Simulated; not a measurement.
# Ba2Au4S4, PBE: a self-consistent calculation at fixed positions

Program: an electronic-structure code (development build), plane waves with its own PAW datasets. The cell matches entry 4345844 of the Crystallography Open Database, at 0.989 times its volume per atom.

## Input

Lengths are in Å, energies in eV and positions fractional. Keys for the starting density, mixing and convergence are left out.

```yaml
crystal:
  lattice:
    - [0.0, 6.365729, 0.0]
    - [6.365729, 0.0, 0.0]
    - [3.182865, 3.182865, -6.369595]
  atoms:
    - { symbol: Ba, position: [0.375, 0.625, 0.75] }
    - { symbol: Ba, position: [0.625, 0.375, 0.25] }
    - { symbol: Au, position: [0.0, 0.5, 0.5] }
    - { symbol: Au, position: [0.5, 0.0, 0.0] }
    - { symbol: Au, position: [0.0, 0.0, 0.5] }
    - { symbol: Au, position: [0.0, 0.0, 0.0] }
    - { symbol: S, position: [0.1303, 0.3803, 0.2394] }
    - { symbol: S, position: [0.3803, 0.1303, 0.7394] }
    - { symbol: S, position: [0.8697, 0.6197, 0.7606] }
    - { symbol: S, position: [0.6197, 0.8697, 0.2606] }
kpoints:
  mp_grid: { grid: [3, 3, 3], shift: [0.0, 0.0, 0.5] }
magnetization:
  spin_polarized: false
scf:
  occupations: { method: gaussian, width: 0.0267 }
  lower_state_search: "off"
hamiltonian:
  pseudopotentials: { kind: paw }
  xc: pbe
total_charge: 1
basis:
  ecutwfc: 420
```

## Result

- Free energy: -68122.8718 eV per cell, -6812.2872 eV per atom (its zero depends on the PAW datasets)
- Energy extrapolated to zero smearing: -68122.8697 eV per cell
- Valence electrons: 119
- k-points at the start of the run: 6
- Spin: not polarised

Electrons near each atom are the smooth valence density's integral over a sphere (radii in Å: Ba 1.40, Au 1.40, S 1.32). The spheres may overlap, only waves up to 11 Å⁻¹ are summed, and the values aren't ionic charges.

| Atom | Electrons |
|---|---|
| Ba 1 | 7.32 |
| Ba 2 | 7.32 |
| Au 3 | 17.88 |
| Au 4 | 17.88 |
| Au 5 | 17.88 |
| Au 6 | 17.88 |
| S 7 | 5.48 |
| S 8 | 5.48 |
| S 9 | 5.48 |
| S 10 | 5.48 |

Long-wave Fourier components of the smooth valence density, as its integral over the cell times exp(-iG·r), in electrons:

| h k l | d, Å | Re | Im |
|---|---|---|---|
| 0 1 0 | 5.694 | 22.5 | 0.00 |
| 0 1 1 | 5.694 | 22.5 | 0.00 |
| 1 0 0 | 5.694 | 22.5 | 0.00 |
| 1 0 1 | 5.694 | -22.5 | 0.00 |
| 1 1 0 | 3.676 | -4.44 | 0.00 |
| 1 1 2 | 3.676 | 4.44 | 0.00 |
| 1 -1 1 | 3.676 | 4.44 | 0.00 |
| 1 -1 -1 | 3.676 | -4.44 | 0.00 |
| 0 1 2 | 3.533 | 31.7 | 0.00 |
| 0 1 -1 | 3.533 | 31.7 | 0.00 |
| 1 0 2 | 3.533 | 31.7 | 0.00 |
| 1 0 -1 | 3.533 | -31.7 | 0.00 |
| 0 0 2 | 3.185 | 29.9 | 0.00 |
| 0 2 1 | 3.183 | 19.0 | 0.00 |

This state isn't known to be the ground state.
